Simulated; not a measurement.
# Ba4W2O12Fe2, a composed functional: a self-consistent calculation at fixed positions

Program: an electronic-structure code (development build), plane waves with its own PAW datasets. The cell is disordered. It was generated, and needn't be a real material.

## Input

Lengths are in Å, energies in eV and positions fractional. Keys for the starting density, mixing and convergence are left out.

```yaml
crystal:
  lattice:
    - [7.854755, -0.090875, -0.536593]
    - [-0.649133, 5.740953, -0.90301]
    - [-0.408676, -1.14187, 7.033399]
  atoms:
    - { symbol: Ba, position: [0.225448, 0.994311, 0.516022] }
    - { symbol: Ba, position: [0.97287, 0.409871, 0.38926] }
    - { symbol: Ba, position: [0.946893, 0.814511, 0.977944] }
    - { symbol: Ba, position: [0.59023, 0.679168, 0.435565] }
    - { symbol: W, position: [0.697671, 0.171813, 0.864035] }
    - { symbol: W, position: [0.363341, 0.828129, 0.09495] }
    - { symbol: O, position: [0.589941, 0.776365, 0.824413] }
    - { symbol: O, position: [0.624053, 0.695606, 0.035004] }
    - { symbol: O, position: [0.7261, 0.947091, 0.226057] }
    - { symbol: O, position: [0.912491, 0.313845, 0.716292] }
    - { symbol: O, position: [0.416162, 0.923728, 0.815796] }
    - { symbol: O, position: [0.399498, 0.345432, 0.122551] }
    - { symbol: O, position: [0.663422, 0.506306, 0.768324] }
    - { symbol: O, position: [0.396726, 0.256797, 0.87115] }
    - { symbol: O, position: [0.854925, 0.006042, 0.453016] }
    - { symbol: O, position: [0.228812, 0.547237, 0.221857] }
    - { symbol: O, position: [0.927355, 0.01125, 0.690062] }
    - { symbol: O, position: [0.270992, 0.204636, 0.243908] }
    - { symbol: Fe, position: [0.153893, 0.394999, 0.908833] }
    - { symbol: Fe, position: [0.353264, 0.537066, 0.701107] }
kpoints:
  mp_grid: { grid: [3, 3, 3], shift: [0.5, 0.0, 0.5] }
magnetization:
  spin_polarized: false
scf:
  occupations: { method: fermi_dirac }
  lower_state_search: "off"
hamiltonian:
  pseudopotentials: { kind: paw }
  xc: { exchange: { pbe: 0.25, slater: 0.75 }, correlation: pbe }
basis:
  ecutwfc: 420
```

## Result

- Free energy: -58778.7988 eV per cell, -2938.9399 eV per atom (its zero depends on the PAW datasets)
- Energy extrapolated to zero smearing: -58778.4506 eV per cell
- Valence electrons: 172
- k-points at the start of the run: 14
- Spin: not polarised

Electrons near each atom are the smooth valence density's integral over a sphere (radii in Å: Ba 1.40, W 1.40, O 0.95, Fe 1.40). The spheres may overlap, only waves up to 11 Å⁻¹ are summed, and the values aren't ionic charges.

| Atom | Electrons |
|---|---|
| Ba 1 | 7.48 |
| Ba 2 | 7.39 |
| Ba 3 | 7.45 |
| Ba 4 | 7.45 |
| W 5 | 11.92 |
| W 6 | 12.05 |
| O 7 | 5.58 |
| O 8 | 5.45 |
| O 9 | 5.44 |
| O 10 | 5.46 |
| O 11 | 5.51 |
| O 12 | 5.40 |
| O 13 | 5.48 |
| O 14 | 5.44 |
| O 15 | 5.48 |
| O 16 | 5.48 |
| O 17 | 5.46 |
| O 18 | 5.43 |
| Fe 19 | 15.54 |
| Fe 20 | 15.51 |

Long-wave Fourier components of the smooth valence density, as its integral over the cell times exp(-iG·r), in electrons:

| h k l | d, Å | Re | Im |
|---|---|---|---|
| 1 0 0 | 7.717 | -15.8 | -15.1 |
| 0 0 1 | 6.709 | 24.9 | 25.3 |
| 1 0 -1 | 5.535 | -7.66 | -2.87 |
| 0 1 0 | 5.504 | -8.45 | -0.47 |
| 0 1 -1 | 5.140 | -15.4 | 10.1 |
| 1 -1 0 | 4.856 | 9.83 | 40.1 |
| 1 0 1 | 4.694 | -18.6 | -12.5 |
| 1 -1 1 | 4.319 | -16.2 | 2.18 |
| 1 1 -1 | 4.239 | -13.8 | -2.03 |
| 1 1 0 | 4.181 | -2.06 | 3.35 |
| 2 0 0 | 3.859 | -16.2 | 14.0 |
| 0 1 1 | 3.711 | 4.50 | -11.4 |
| 1 -1 -1 | 3.636 | 2.71 | 3.77 |
| 2 0 -1 | 3.612 | -1.95 | -15.9 |

This state isn't known to be the ground state.
